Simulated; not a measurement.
# Sb2Ho6Fe, r2SCAN: a self-consistent calculation at fixed positions

Program: an electronic-structure code (development build), plane waves with its own PAW datasets. The cell matches entry 1531860 of the Crystallography Open Database, at 0.998 times its volume per atom.

## Input

Lengths are in Å, energies in eV and positions fractional. Keys for the starting density, mixing and convergence are left out.

```yaml
crystal:
  lattice:
    - [8.080638, 0.0, 0.0]
    - [-4.040319, 6.998042, 0.0]
    - [0.0, 0.0, 4.137766]
  atoms:
    - { symbol: Sb, position: [0.3333, 0.6667, 0.0] }
    - { symbol: Sb, position: [0.6667, 0.3333, 0.0] }
    - { symbol: Ho, position: [0.599, 0.0, 0.5] }
    - { symbol: Ho, position: [0.401, 0.401, 0.5] }
    - { symbol: Ho, position: [0.0, 0.599, 0.5] }
    - { symbol: Fe, position: [0.0, 0.0, 0.5] }
    - { symbol: Ho, position: [0.235, 0.0, 0.0] }
    - { symbol: Ho, position: [0.765, 0.765, 0.0] }
    - { symbol: Ho, position: [0.0, 0.235, 0.0] }
kpoints:
  mp_grid: { grid: [3, 3, 4], shift: [0.0, 0.0, 0.0] }
magnetization:
  spin_polarized: false
scf:
  occupations: { method: fermi_dirac, width: 0.0116 }
  lower_state_search: standard
hamiltonian:
  pseudopotentials: { kind: paw }
  xc: r2scan
basis:
  ecutwfc: 500
```

## Result

- Free energy: -85455.1463 eV per cell, -9495.0163 eV per atom (its zero depends on the PAW datasets)
- Energy extrapolated to zero smearing: -85455.1150 eV per cell
- Valence electrons: 172
- k-points at the start of the run: 19 (the crystal's symmetry wasn't imposed)
- Spin: not polarised

Electrons near each atom are the smooth valence density's integral over a sphere (radii in Å: Sb 1.40, Ho 1.40, Fe 1.40). The spheres may overlap, only waves up to 11 Å⁻¹ are summed, and the values aren't ionic charges.

| Atom | Electrons |
|---|---|
| Sb 1 | 13.34 |
| Sb 2 | 13.34 |
| Ho 3 | 18.91 |
| Ho 4 | 18.91 |
| Ho 5 | 18.91 |
| Fe 6 | 15.66 |
| Ho 7 | 19.00 |
| Ho 8 | 19.01 |
| Ho 9 | 19.00 |

Long-wave Fourier components of the smooth valence density, as its integral over the cell times exp(-iG·r), in electrons:

| h k l | d, Å | Re | Im |
|---|---|---|---|
| 0 1 0 | 6.998 | 12.4 | -0.01 |
| 1 0 0 | 6.998 | 12.4 | -0.01 |
| 1 -1 0 | 6.998 | 12.4 | 0.00 |
| 0 0 1 | 4.138 | 8.93 | -0.01 |
| 1 1 0 | 4.040 | 1.76 | 4.97 |
| 1 -2 0 | 4.040 | 1.75 | 4.98 |
| 2 -1 0 | 4.040 | 1.75 | -4.98 |
| 0 1 1 | 3.562 | 4.47 | -0.01 |
| 0 1 -1 | 3.562 | 4.46 | -0.01 |
| 1 0 1 | 3.562 | 4.47 | -0.01 |
| 1 0 -1 | 3.562 | 4.46 | -0.01 |
| 1 -1 1 | 3.562 | 4.47 | 0.00 |
| 1 -1 -1 | 3.562 | 4.47 | 0.00 |
| 0 2 0 | 3.499 | 12.4 | 0.02 |

This state isn't known to be the ground state.
